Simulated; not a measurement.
# B8Ir6La2, PBE: a self-consistent calculation at fixed positions

Program: an electronic-structure code (development build), plane waves with its own PAW datasets. The cell is a known structure type with other elements put in, then strained and with its atoms displaced. It was generated, and needn't be a real material.

## Input

Lengths are in Å, energies in eV and positions fractional. Keys for the starting density, mixing and convergence are left out.

```yaml
crystal:
  lattice:
    - [7.7996, 0.085832, -0.002189]
    - [-3.825468, 6.92445, 0.000402]
    - [-0.000994, -0.000363, 3.637718]
  atoms:
    - { symbol: B, position: [0.409007, 0.466548, 0.247486] }
    - { symbol: B, position: [0.95523, 0.425643, 0.764336] }
    - { symbol: B, position: [0.526498, 0.925076, 0.265276] }
    - { symbol: B, position: [0.597392, 0.545358, 0.764902] }
    - { symbol: B, position: [0.052237, 0.592311, 0.246581] }
    - { symbol: B, position: [0.461104, 0.06549, 0.780801] }
    - { symbol: Ir, position: [0.089983, 0.334535, 0.234828] }
    - { symbol: Ir, position: [0.75164, 0.068935, 0.778793] }
    - { symbol: Ir, position: [0.664717, 0.753425, 0.257253] }
    - { symbol: Ir, position: [0.925394, 0.667905, 0.766375] }
    - { symbol: Ir, position: [0.250322, 0.923065, 0.252235] }
    - { symbol: Ir, position: [0.329244, 0.254493, 0.748067] }
    - { symbol: La, position: [0.671305, 0.321864, 0.2654] }
    - { symbol: La, position: [0.357594, 0.664914, 0.737304] }
    - { symbol: B, position: [0.007883, 0.006639, 0.986976] }
    - { symbol: B, position: [0.004478, 0.022869, 0.487802] }
kpoints:
  mp_grid: { grid: [3, 3, 5], shift: [0.0, 0.5, 0.0] }
magnetization:
  spin_polarized: false
scf:
  occupations: { method: fermi_dirac }
  lower_state_search: "off"
hamiltonian:
  pseudopotentials: { kind: paw }
  xc: pbe
basis:
  ecutwfc: 420
```

## Result

- Free energy: -85361.7706 eV per cell, -5335.1107 eV per atom (its zero depends on the PAW datasets)
- Energy extrapolated to zero smearing: -85361.7101 eV per cell
- Valence electrons: 148
- k-points at the start of the run: 23
- Spin: not polarised

Electrons near each atom are the smooth valence density's integral over a sphere (radii in Å: B 1.15, Ir 1.40, La 1.40). The spheres may overlap, only waves up to 11 Å⁻¹ are summed, and the values aren't ionic charges.

| Atom | Electrons |
|---|---|
| B 1 | 3.00 |
| B 2 | 2.97 |
| B 3 | 3.04 |
| B 4 | 2.91 |
| B 5 | 2.93 |
| B 6 | 2.91 |
| Ir 7 | 16.16 |
| Ir 8 | 16.07 |
| Ir 9 | 16.25 |
| Ir 10 | 16.17 |
| Ir 11 | 16.07 |
| Ir 12 | 16.14 |
| La 13 | 8.58 |
| La 14 | 8.72 |
| B 15 | 2.85 |
| B 16 | 2.83 |

Long-wave Fourier components of the smooth valence density, as its integral over the cell times exp(-iG·r), in electrons:

| h k l | d, Å | Re | Im |
|---|---|---|---|
| 0 1 0 | 6.966 | 3.82 | 0.57 |
| 1 0 0 | 6.869 | 2.38 | -1.12 |
| 1 -1 0 | 6.743 | 5.36 | 2.87 |
| 1 1 0 | 4.029 | -19.7 | 0.21 |
| 1 -2 0 | 3.953 | -15.9 | 1.18 |
| 2 -1 0 | 3.899 | -19.3 | -4.05 |
| 0 0 1 | 3.638 | 3.18 | -0.17 |
| 0 2 0 | 3.483 | -16.0 | 0.59 |
| 2 0 0 | 3.434 | -16.2 | -0.72 |
| 2 -2 0 | 3.371 | -20.2 | 5.74 |
| 0 1 -1 | 3.225 | -5.52 | -0.43 |
| 0 1 1 | 3.224 | 7.08 | -1.78 |
| 1 0 -1 | 3.216 | 10.0 | 1.18 |
| 1 0 1 | 3.214 | -5.02 | 1.96 |

This state isn't known to be the ground state.
